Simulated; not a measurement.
# Co2F4, PBE +U: a self-consistent calculation at fixed positions

Program: an electronic-structure code (development build), plane waves with its own PAW datasets. The cell is a known structure type with other elements put in, at an estimated volume. It was generated, and needn't be a real material.

## Input

Lengths are in Å, energies in eV and positions fractional. Keys for the starting density, mixing and convergence are left out.

```yaml
crystal:
  lattice:
    - [4.74229164, 0.0, 0.0]
    - [0.0, 4.74229164, 0.0]
    - [0.0, 0.0, 3.11735336]
  atoms:
    - { symbol: Co, position: [0.0, 0.0, 0.0], spin: 3.0 }
    - { symbol: Co, position: [0.5, 0.5, 0.5], spin: -3.0 }
    - { symbol: F, position: [0.304, 0.304, 0.0] }
    - { symbol: F, position: [0.696, 0.696, 0.0] }
    - { symbol: F, position: [0.804, 0.196, 0.5] }
    - { symbol: F, position: [0.196, 0.804, 0.5] }
kpoints:
  mp_grid: { grid: [4, 4, 6], shift: [0.0, 0.0, 0.0] }
magnetization:
  spin_polarized: true
scf:
  occupations: { method: fermi_dirac, width: 0.072 }
hamiltonian:
  pseudopotentials: { kind: paw }
  xc: pbe
  hubbard:
    projectors: all-electron-ortho-atomic
    sites: [{ species: Co, l: d, u_eff: 3.91 }]
basis:
  ecutwfc: 420
```

## Result

- Free energy: -13483.9320 eV per cell, -2247.3220 eV per atom (its zero depends on the PAW datasets)
- Energy extrapolated to zero smearing: -13483.9320 eV per cell
- Valence electrons: 62
- k-points at the start of the run: 28
- Spin: collinear
- Total spin moment of the cell: about 0.0 μB

Electrons near each atom are the smooth valence density's integral over a sphere (radii in Å: Co 1.39, F 0.96). The spheres may overlap, only waves up to 11 Å⁻¹ are summed, and the values aren't ionic charges. The spin moments are the program's own, from other spheres that don't overlap.

| Atom | Electrons | Spin moment, μB |
|---|---|---|
| Co 1 | 16.45 | 2.61 |
| Co 2 | 16.45 | -2.61 |
| F 3 | 6.76 | -0.02 |
| F 4 | 6.76 | -0.02 |
| F 5 | 6.76 | 0.02 |
| F 6 | 6.76 | 0.02 |

Long-wave Fourier components of the smooth valence density, as its integral over the cell times exp(-iG·r), in electrons:

| h k l | d, Å | Re | Im |
|---|---|---|---|
| 1 1 0 | 3.353 | 28.6 | 0.00 |
| 1 -1 0 | 3.353 | 28.6 | 0.00 |
| 0 1 1 | 2.605 | 16.3 | 0.00 |
| 0 1 -1 | 2.605 | 16.3 | 0.00 |
| 1 0 1 | 2.605 | 16.3 | 0.00 |
| 1 0 -1 | 2.605 | 16.3 | 0.00 |
| 0 2 0 | 2.371 | 7.25 | 0.00 |
| 2 0 0 | 2.371 | 7.25 | 0.00 |
| 1 1 1 | 2.283 | -16.1 | 0.00 |
| 1 1 -1 | 2.283 | -16.1 | 0.00 |
| 1 -1 1 | 2.283 | 16.1 | 0.00 |
| 1 -1 -1 | 2.283 | 16.1 | 0.00 |
| 1 2 0 | 2.121 | 10.1 | 0.00 |
| 1 -2 0 | 2.121 | -10.1 | 0.00 |

This state isn't known to be the ground state.
